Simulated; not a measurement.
# Pd3Y, a composed functional: a self-consistent calculation at fixed positions

Program: an electronic-structure code (development build), plane waves with its own PAW datasets. The cell is a known structure type with other elements put in, at an estimated volume. It was generated, and needn't be a real material.

## Input

Lengths are in Å, energies in eV and positions fractional. Keys for the starting density, mixing and convergence are left out.

```yaml
crystal:
  lattice:
    - [3.965665, 0.0, 0.0]
    - [0.0, 3.965665, 0.0]
    - [0.0, 0.0, 3.965665]
  atoms:
    - { symbol: Pd, position: [0.0, 0.5, 0.5] }
    - { symbol: Pd, position: [0.5, 0.0, 0.5] }
    - { symbol: Pd, position: [0.5, 0.5, 0.0] }
    - { symbol: "Y", position: [0.0, 0.0, 0.0] }
kpoints:
  mp_grid: { grid: [3, 3, 3], shift: [0, 0, 0] }
magnetization:
  spin_polarized: false
scf:
  occupations: { method: fermi_dirac, width: 0.1011 }
hamiltonian:
  pseudopotentials: { kind: paw }
  xc: { exchange: pbesol, correlation: pbesol, exx: { coeff: 0.365 } }
basis:
  ecutwfc: 420
```

## Result

The hybrid ran on the mesh above. Its free energy and density were then corrected to a 5×5×5 mesh, by adding the change that a PBEsol run showed between the two meshes.

- Free energy: -24634.7467 eV per cell, -6158.6867 eV per atom (its zero depends on the PAW datasets)
- Valence electrons: 65
- k-points at the start of the run: 4
- Spin: not polarised

Electrons near each atom are the smooth valence density's integral over a sphere (radii in Å: Pd 1.40, Y 1.40). The spheres may overlap, only waves up to 11 Å⁻¹ are summed, and the values aren't ionic charges.

| Atom | Electrons |
|---|---|
| Pd 1 | 17.59 |
| Pd 2 | 17.59 |
| Pd 3 | 17.59 |
| Y 4 | 9.14 |

Long-wave Fourier components of the smooth valence density, as its integral over the cell times exp(-iG·r), in electrons:

| h k l | d, Å | Re | Im |
|---|---|---|---|
| 0 0 1 | 3.966 | -7.12 | 0.00 |
| 0 1 0 | 3.966 | -7.12 | 0.00 |
| 1 0 0 | 3.966 | -7.12 | 0.00 |
| 0 1 1 | 2.804 | -6.25 | 0.00 |
| 0 1 -1 | 2.804 | -6.25 | 0.00 |
| 1 0 1 | 2.804 | -6.25 | 0.00 |
| 1 0 -1 | 2.804 | -6.25 | 0.00 |
| 1 1 0 | 2.804 | -6.25 | 0.00 |
| 1 -1 0 | 2.804 | -6.25 | 0.00 |
| 1 1 1 | 2.290 | 30.4 | 0.00 |
| 1 1 -1 | 2.290 | 30.4 | 0.00 |
| 1 -1 1 | 2.290 | 30.4 | 0.00 |
| 1 -1 -1 | 2.290 | 30.4 | 0.00 |
| 0 0 2 | 1.983 | 24.7 | 0.00 |

This state isn't known to be the ground state.
